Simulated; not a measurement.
# H3MgK, PBE: a self-consistent calculation at fixed positions

Program: an electronic-structure code (development build), plane waves with its own PAW datasets. The cell is disordered. It was generated, and needn't be a real material.

## Input

Lengths are in Å, energies in eV and positions fractional. Keys for the starting density, mixing and convergence are left out.

```yaml
crystal:
  lattice:
    - [4.623867, -0.106054, 0.942941]
    - [0.44319, 3.780216, -0.238527]
    - [-0.016242, 0.090721, 3.903024]
  atoms:
    - { symbol: H, position: [0.014562, 0.913939, 0.737888] }
    - { symbol: H, position: [0.270747, 0.944246, 0.529633] }
    - { symbol: H, position: [0.522394, 0.800142, 0.353339] }
    - { symbol: Mg, position: [0.95148, 0.639151, 0.307088] }
    - { symbol: K, position: [0.540408, 0.238962, 0.914461] }
kpoints:
  mp_grid: { grid: [4, 5, 5], shift: [0.5, 0.5, 0.5] }
magnetization:
  spin_polarized: false
scf:
  occupations: { method: fermi_dirac }
  lower_state_search: "off"
hamiltonian:
  pseudopotentials: { kind: paw }
  xc: pbe
basis:
  ecutwfc: 420
```

## Result

- Free energy: -3507.0649 eV per cell, -701.4130 eV per atom (its zero depends on the PAW datasets)
- Energy extrapolated to zero smearing: -3507.0511 eV per cell
- Valence electrons: 22
- k-points at the start of the run: 50
- Spin: not polarised

Electrons near each atom are the smooth valence density's integral over a sphere (radii in Å: H 0.66, Mg 1.40, K 1.40). The spheres may overlap, only waves up to 11 Å⁻¹ are summed, and the values aren't ionic charges.

| Atom | Electrons |
|---|---|
| H 1 | 0.60 |
| H 2 | 0.56 |
| H 3 | 0.62 |
| Mg 4 | 8.91 |
| K 5 | 7.93 |

Long-wave Fourier components of the smooth valence density, as its integral over the cell times exp(-iG·r), in electrons:

| h k l | d, Å | Re | Im |
|---|---|---|---|
| 1 0 0 | 4.611 | 1.39 | 3.44 |
| 0 0 1 | 3.823 | 1.14 | -3.94 |
| 0 1 0 | 3.796 | -2.89 | 1.35 |
| 1 0 1 | 3.281 | -4.80 | -6.88 |
| 1 1 0 | 3.067 | -4.69 | 7.86 |
| 1 -1 0 | 2.811 | -3.92 | -11.1 |
| 0 1 -1 | 2.773 | -6.31 | -11.2 |
| 1 0 -1 | 2.692 | -7.14 | 7.90 |
| 0 1 1 | 2.620 | 8.18 | -1.54 |
| 1 1 1 | 2.500 | 3.09 | 9.45 |
| 1 -1 1 | 2.465 | -2.68 | 0.99 |
| 2 0 0 | 2.306 | 8.99 | 1.62 |
| 1 1 -1 | 2.297 | 1.78 | -3.22 |
| 2 0 1 | 2.175 | 4.97 | -5.71 |

This state isn't known to be the ground state.
